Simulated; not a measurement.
# Se6Tl4In2, a composed functional: a self-consistent calculation at fixed positions

Program: an electronic-structure code (development build), plane waves with its own PAW datasets. The cell is a known structure type with other elements put in, then strained and with its atoms displaced. It was generated, and needn't be a real material.

## Input

Lengths are in Å, energies in eV and positions fractional. Keys for the starting density, mixing and convergence are left out.

```yaml
crystal:
  lattice:
    - [0.019636, 6.787704, 0.007019]
    - [6.650532, -3.374623, -0.006298]
    - [1.626712, 3.390016, -8.290105]
  atoms:
    - { symbol: Se, position: [0.929924, 0.121641, 0.271288] }
    - { symbol: Se, position: [0.078615, 0.872983, 0.729138] }
    - { symbol: Se, position: [0.245678, 0.498568, 0.501892] }
    - { symbol: Se, position: [0.751767, 0.500574, 0.495993] }
    - { symbol: Tl, position: [0.223124, 0.306746, 0.867029] }
    - { symbol: Tl, position: [0.784965, 0.696267, 0.130847] }
    - { symbol: In, position: [0.065263, 0.444466, 0.310407] }
    - { symbol: In, position: [0.935506, 0.555194, 0.689075] }
    - { symbol: Tl, position: [0.624592, 0.9294, 0.682736] }
    - { symbol: Tl, position: [0.373997, 0.059557, 0.315007] }
    - { symbol: Se, position: [0.297109, 0.687452, 0.085221] }
    - { symbol: Se, position: [0.702327, 0.307466, 0.913049] }
kpoints:
  mp_grid: { grid: [3, 3, 2], shift: [0.0, 0.5, 0.0] }
magnetization:
  spin_polarized: false
scf:
  occupations: { method: fermi_dirac }
  lower_state_search: "off"
hamiltonian:
  pseudopotentials: { kind: paw }
  xc: { exchange: r2scan, correlation: pbe }
basis:
  ecutwfc: 500
```

## Result

- Free energy: -89916.9928 eV per cell, -7493.0827 eV per atom (its zero depends on the PAW datasets)
- Energy extrapolated to zero smearing: -89916.8733 eV per cell
- Valence electrons: 174
- k-points at the start of the run: 10
- Spin: not polarised

Electrons near each atom are the smooth valence density's integral over a sphere (radii in Å: Se 1.40, Tl 1.40, In 1.40). The spheres may overlap, only waves up to 11 Å⁻¹ are summed, and the values aren't ionic charges.

| Atom | Electrons |
|---|---|
| Se 1 | 15.18 |
| Se 2 | 15.22 |
| Se 3 | 15.21 |
| Se 4 | 15.19 |
| Tl 5 | 11.09 |
| Tl 6 | 11.08 |
| In 7 | 12.11 |
| In 8 | 12.13 |
| Tl 9 | 11.07 |
| Tl 10 | 11.06 |
| Se 11 | 15.16 |
| Se 12 | 15.15 |

Long-wave Fourier components of the smooth valence density, as its integral over the cell times exp(-iG·r), in electrons:

| h k l | d, Å | Re | Im |
|---|---|---|---|
| 0 0 1 | 8.293 | -10.7 | -0.03 |
| 0 1 0 | 6.537 | -27.5 | 0.85 |
| 1 0 1 | 5.840 | -16.9 | -0.83 |
| 1 -1 0 | 5.820 | -19.1 | -0.08 |
| 0 1 1 | 5.692 | 5.54 | -0.66 |
| 1 0 0 | 5.523 | 26.5 | -0.90 |
| 1 -1 1 | 5.494 | 24.3 | -0.80 |
| 0 1 -1 | 4.713 | 17.0 | 0.24 |
| 1 0 2 | 4.266 | -23.5 | 0.54 |
| 1 -1 -1 | 4.264 | -22.1 | 0.55 |
| 0 0 2 | 4.146 | -14.1 | 0.31 |
| 1 0 -1 | 3.912 | -2.76 | 0.62 |
| 1 -1 2 | 3.898 | -1.77 | 0.40 |
| 0 1 2 | 3.851 | 6.02 | -0.28 |

This state isn't known to be the ground state.
